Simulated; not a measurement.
# VSe2Na, revPBE: a self-consistent calculation at fixed positions

Program: an electronic-structure code (development build), plane waves with its own PAW datasets. The cell is a known structure type with other elements put in, at an estimated volume. It was generated, and needn't be a real material.

## Input

Lengths are in Å, energies in eV and positions fractional. Keys for the starting density, mixing and convergence are left out.

```yaml
crystal:
  lattice:
    - [1.764307, 3.055868, 0.0]
    - [-1.764307, 3.055868, 0.0]
    - [0.0, -2.037242, 7.389071]
  atoms:
    - { symbol: V, position: [0.0, 0.0, 0.0] }
    - { symbol: Se, position: [0.61, 0.61, 0.83] }
    - { symbol: Na, position: [0.83, 0.83, 0.49] }
    - { symbol: Se, position: [0.4, 0.4, 0.2] }
kpoints:
  mp_grid: { grid: [6, 6, 3], shift: [0.0, 0.0, 0.0] }
magnetization:
  spin_polarized: false
scf:
  occupations: { method: cold, width: 0.0149 }
  lower_state_search: "off"
hamiltonian:
  pseudopotentials: { kind: paw }
  xc: revpbe
basis:
  ecutwfc: 420
```

## Result

- Free energy: -15353.2760 eV per cell, -3838.3190 eV per atom (its zero depends on the PAW datasets)
- Energy extrapolated to zero smearing: -15353.2759 eV per cell
- Valence electrons: 54
- k-points at the start of the run: 34
- Spin: not polarised

Electrons near each atom are the smooth valence density's integral over a sphere (radii in Å: V 1.40, Se 1.40, Na 1.40). The spheres may overlap, only waves up to 11 Å⁻¹ are summed, and the values aren't ionic charges.

| Atom | Electrons |
|---|---|
| V 1 | 12.47 |
| Se 2 | 15.32 |
| Na 3 | 8.25 |
| Se 4 | 15.20 |

Long-wave Fourier components of the smooth valence density, as the integral over the cell of the density times exp(-iG·r), in electrons:

| h k l | d, Å | Re | Im |
|---|---|---|---|
| 0 0 1 | 7.389 | 15.4 | -1.65 |
| 0 0 2 | 3.695 | -0.11 | 4.08 |
| 0 1 0 | 3.027 | -5.76 | 6.43 |
| 1 1 -1 | 3.027 | -5.76 | -6.43 |
| 1 0 0 | 3.027 | -5.76 | 6.43 |
| 0 1 -1 | 2.946 | 10.1 | -5.25 |
| 1 0 -1 | 2.946 | 10.1 | -5.25 |
| 1 1 0 | 2.946 | 10.1 | 5.25 |
| 0 1 1 | 2.676 | -12.5 | -3.52 |
| 1 0 1 | 2.676 | -12.5 | -3.52 |
| 1 1 -2 | 2.676 | -12.5 | 3.52 |
| 0 1 -2 | 2.516 | 29.5 | 7.95 |
| 1 1 1 | 2.516 | 29.5 | -7.95 |
| 1 0 -2 | 2.516 | 29.5 | 7.95 |

This state isn't known to be the ground state.
